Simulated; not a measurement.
# Li2Mg, a composed functional: a self-consistent calculation at fixed positions

Program: an electronic-structure code (development build), plane waves with its own PAW datasets. The cell is a known structure type with other elements put in, at an estimated volume. It was generated, and needn't be a real material.

## Input

Lengths are in Å, energies in eV and positions fractional. Keys for the starting density, mixing and convergence are left out.

```yaml
crystal:
  lattice:
    - [4.227459, 0.0, 0.0]
    - [-2.11373, 3.66109, 0.0]
    - [0.0, 0.0, 2.672358]
  atoms:
    - { symbol: Li, position: [0.3333, 0.6667, 0.5] }
    - { symbol: Li, position: [0.6666, 0.3333, 0.5] }
    - { symbol: Mg, position: [0.0, 0.0, 0.0] }
kpoints:
  mp_grid: { grid: [5, 5, 7], shift: [0.0, 0.0, 0.5] }
magnetization:
  spin_polarized: false
scf:
  occupations: { method: fermi_dirac }
  lower_state_search: "off"
hamiltonian:
  pseudopotentials: { kind: paw }
  xc: { exchange: { pbe: 0.79, rpbe: 0.21 }, correlation: pbe }
basis:
  ecutwfc: 420
```

## Result

- Free energy: -2333.4501 eV per cell, -777.8167 eV per atom (its zero depends on the PAW datasets)
- Energy extrapolated to zero smearing: -2333.4319 eV per cell
- Valence electrons: 16
- k-points at the start of the run: 36
- Spin: not polarised

Electrons near each atom are the smooth valence density's integral over a sphere (radii in Å: Li 1.40, Mg 1.40). The spheres may overlap, only waves up to 11 Å⁻¹ are summed, and the values aren't ionic charges.

| Atom | Electrons |
|---|---|
| Li 1 | 2.95 |
| Li 2 | 2.95 |
| Mg 3 | 9.17 |

Long-wave Fourier components of the smooth valence density, as its integral over the cell times exp(-iG·r), in electrons:

| h k l | d, Å | Re | Im |
|---|---|---|---|
| 0 1 0 | 3.661 | 5.65 | 0.00 |
| 1 -1 0 | 3.661 | 5.65 | 0.00 |
| 1 0 0 | 3.661 | 5.65 | 0.00 |
| 0 0 1 | 2.672 | 3.21 | 0.00 |
| 0 1 1 | 2.159 | 7.52 | 0.00 |
| 0 1 -1 | 2.159 | 7.52 | 0.00 |
| 1 0 1 | 2.159 | 7.52 | 0.00 |
| 1 0 -1 | 2.159 | 7.52 | 0.00 |
| 1 -1 1 | 2.159 | 7.52 | 0.00 |
| 1 -1 -1 | 2.159 | 7.52 | 0.00 |
| 1 1 0 | 2.114 | 8.98 | 0.00 |
| 1 -2 0 | 2.114 | 8.98 | 0.00 |
| 2 -1 0 | 2.114 | 8.98 | 0.00 |
| 0 2 0 | 1.831 | 4.02 | 0.00 |

This state isn't known to be the ground state.
